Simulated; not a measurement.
# Fe2Se2, PBE +U: a self-consistent calculation at fixed positions

Program: an electronic-structure code (development build), plane waves with its own PAW datasets. The cell is a known structure type with other elements put in, at an estimated volume. It was generated, and needn't be a real material.

## Input

Lengths are in Å, energies in eV and positions fractional. Keys for the starting density, mixing and convergence are left out.

```yaml
crystal:
  lattice:
    - [5.31245513, 2.65622757, 2.65622757]
    - [2.65622757, 5.31245513, 2.65622757]
    - [2.65622757, 2.65622757, 5.31245513]
  atoms:
    - { symbol: Fe, position: [0.0, 0.0, 0.0], spin: 4.0 }
    - { symbol: Fe, position: [0.5, 0.5, 0.5], spin: -4.0 }
    - { symbol: Se, position: [0.25, 0.25, 0.25] }
    - { symbol: Se, position: [0.75, 0.75, 0.75] }
kpoints:
  mp_grid: { grid: [6, 6, 6], shift: [0.5, 0.5, 0.5] }
magnetization:
  spin_polarized: true
scf:
  occupations: { method: fermi_dirac }
hamiltonian:
  pseudopotentials: { kind: paw }
  xc: pbe
  hubbard:
    projectors: all-electron-ortho-atomic
    sites: [{ species: Fe, l: d, u_eff: 5.37 }]
basis:
  ecutwfc: 420
```

## Result

- Free energy: -19896.0758 eV per cell, -4974.0190 eV per atom (its zero depends on the PAW datasets)
- Energy extrapolated to zero smearing: -19896.0758 eV per cell
- Valence electrons: 64
- k-points at the start of the run: 108 (the crystal's symmetry wasn't imposed)
- Spin: collinear
- Total spin moment of the cell: about 0.0 μB

Electrons near each atom are the smooth valence density's integral over a sphere (radii in Å: Fe 1.40, Se 1.40). The spheres may overlap, only waves up to 11 Å⁻¹ are summed, and the values aren't ionic charges. The spin moments are the program's own, from other spheres that don't overlap.

| Atom | Electrons | Spin moment, μB |
|---|---|---|
| Fe 1 | 15.06 | 3.54 |
| Fe 2 | 15.06 | -3.54 |
| Se 3 | 15.25 | 0.00 |
| Se 4 | 15.25 | 0.00 |

Long-wave Fourier components of the smooth valence density, as the integral over the cell of the density times exp(-iG·r), in electrons:

| h k l | d, Å | Re | Im |
|---|---|---|---|
| 0 1 0 | 3.204 | -0.08 | 0.00 |
| 0 0 1 | 3.204 | 0.08 | 0.00 |
| 2 2 2 | 3.067 | 0.62 | 0.00 |
| 0 1 1 | 3.067 | 0.74 | 0.00 |
| 1 0 1 | 3.067 | 0.68 | 0.00 |
| 1 1 0 | 3.067 | 0.68 | 0.00 |
| 1 2 1 | 2.656 | 41.0 | 0.00 |
| 2 1 1 | 2.656 | 40.9 | 0.00 |
| 1 1 2 | 2.656 | 41.0 | 0.00 |
| 2 2 1 | 2.438 | 0.07 | 0.00 |
| 2 1 2 | 2.438 | -0.07 | 0.00 |
| 2 3 2 | 2.045 | -0.14 | 0.00 |
| 2 2 3 | 2.045 | 0.14 | 0.00 |
| 2 3 3 | 1.878 | 30.4 | 0.00 |

This state isn't known to be the ground state.
